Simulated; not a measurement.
# LuPd3, PBE: a self-consistent calculation at fixed positions

Program: an electronic-structure code (development build), plane waves with its own PAW datasets. The cell matches entry 1523562 of the Crystallography Open Database, at 1.030 times its volume per atom.

## Input

Lengths are in Å, energies in eV and positions fractional. Keys for the starting density, mixing and convergence are left out.

```yaml
crystal:
  lattice:
    - [4.069148, 0.0, 0.0]
    - [0.0, 4.069148, 0.0]
    - [0.0, 0.0, 4.069148]
  atoms:
    - { symbol: Lu, position: [0.0, 0.0, 0.0] }
    - { symbol: Pd, position: [0.0, 0.5, 0.5] }
    - { symbol: Pd, position: [0.5, 0.0, 0.5] }
    - { symbol: Pd, position: [0.5, 0.5, 0.0] }
kpoints:
  mp_grid: { grid: [5, 5, 5], shift: [0.5, 0.5, 0.5] }
magnetization:
  spin_polarized: false
scf:
  occupations: { method: fermi_dirac }
  lower_state_search: "off"
hamiltonian:
  pseudopotentials: { kind: paw }
  xc: pbe
basis:
  ecutwfc: 420
```

## Result

- Free energy: -35654.4731 eV per cell, -8913.6183 eV per atom (its zero depends on the PAW datasets)
- Energy extrapolated to zero smearing: -35654.4331 eV per cell
- Valence electrons: 79
- k-points at the start of the run: 10
- Spin: not polarised

Electrons near each atom are the smooth valence density's integral over a sphere (radii in Å: Lu 1.40, Pd 1.40). The spheres may overlap, only waves up to 11 Å⁻¹ are summed, and the values aren't ionic charges.

| Atom | Electrons |
|---|---|
| Lu 1 | 23.06 |
| Pd 2 | 17.36 |
| Pd 3 | 17.36 |
| Pd 4 | 17.36 |

Long-wave Fourier components of the smooth valence density, as its integral over the cell times exp(-iG·r), in electrons:

| h k l | d, Å | Re | Im |
|---|---|---|---|
| 0 0 1 | 4.069 | 5.80 | 0.00 |
| 0 1 0 | 4.069 | 5.80 | 0.00 |
| 1 0 0 | 4.069 | 5.80 | 0.00 |
| 0 1 1 | 2.877 | 5.50 | 0.00 |
| 0 1 -1 | 2.877 | 5.50 | 0.00 |
| 1 0 1 | 2.877 | 5.50 | 0.00 |
| 1 0 -1 | 2.877 | 5.50 | 0.00 |
| 1 1 0 | 2.877 | 5.50 | 0.00 |
| 1 -1 0 | 2.877 | 5.50 | 0.00 |
| 1 1 1 | 2.349 | 42.0 | 0.00 |
| 1 1 -1 | 2.349 | 42.0 | 0.00 |
| 1 -1 1 | 2.349 | 42.0 | 0.00 |
| 1 -1 -1 | 2.349 | 42.0 | 0.00 |
| 0 0 2 | 2.035 | 35.5 | 0.00 |

This state isn't known to be the ground state.
